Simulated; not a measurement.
# PbAg2Sn2, r2SCAN: a self-consistent calculation at fixed positions

Program: an electronic-structure code (development build), plane waves with its own PAW datasets. The cell is a known structure type with other elements put in, at an estimated volume. It was generated, and needn't be a real material.

## Input

Lengths are in Å, energies in eV and positions fractional. Keys for the starting density, mixing and convergence are left out.

```yaml
crystal:
  lattice:
    - [0.0, 4.748372, 0.0]
    - [4.748372, 0.0, 0.0]
    - [2.374186, 2.374186, -5.602289]
  atoms:
    - { symbol: Pb, position: [0.0, 0.0, 0.0] }
    - { symbol: Ag, position: [0.75, 0.25, 0.5] }
    - { symbol: Ag, position: [0.25, 0.75, 0.5] }
    - { symbol: Sn, position: [0.376, 0.376, 0.248] }
    - { symbol: Sn, position: [0.624, 0.624, 0.752] }
kpoints:
  mp_grid: { grid: [4, 4, 3], shift: [0.5, 0.5, 0.5] }
magnetization:
  spin_polarized: false
scf:
  occupations: { method: fermi_dirac }
  lower_state_search: "off"
hamiltonian:
  pseudopotentials: { kind: paw }
  xc: r2scan
basis:
  ecutwfc: 500
```

## Result

- Free energy: -39205.1159 eV per cell, -7841.0232 eV per atom (its zero depends on the PAW datasets)
- Energy extrapolated to zero smearing: -39205.0802 eV per cell
- Valence electrons: 80
- k-points at the start of the run: 16
- Spin: not polarised

Electrons near each atom are the smooth valence density's integral over a sphere (radii in Å: Pb 1.40, Ag 1.40, Sn 1.40). The spheres may overlap, only waves up to 11 Å⁻¹ are summed, and the values aren't ionic charges.

| Atom | Electrons |
|---|---|
| Pb 1 | 11.82 |
| Ag 2 | 18.12 |
| Ag 3 | 18.12 |
| Sn 4 | 12.32 |
| Sn 5 | 12.32 |

Long-wave Fourier components of the smooth valence density, as its integral over the cell times exp(-iG·r), in electrons:

| h k l | d, Å | Re | Im |
|---|---|---|---|
| 0 0 1 | 5.602 | -21.8 | 0.00 |
| 0 1 0 | 4.372 | -4.97 | 0.00 |
| 0 1 1 | 4.372 | -4.97 | 0.00 |
| 1 0 0 | 4.372 | -4.97 | 0.00 |
| 1 0 1 | 4.372 | -4.97 | 0.00 |
| 1 1 1 | 3.358 | -1.18 | 0.00 |
| 1 -1 0 | 3.358 | -1.13 | 0.00 |
| 0 1 2 | 2.936 | 18.3 | 0.00 |
| 0 1 -1 | 2.936 | 18.3 | 0.00 |
| 1 0 2 | 2.936 | 18.3 | 0.00 |
| 1 0 -1 | 2.936 | 18.3 | 0.00 |
| 1 1 0 | 2.880 | 31.8 | 0.00 |
| 1 1 2 | 2.880 | 31.8 | 0.00 |
| 1 -1 1 | 2.880 | 31.8 | 0.00 |

This state isn't known to be the ground state.
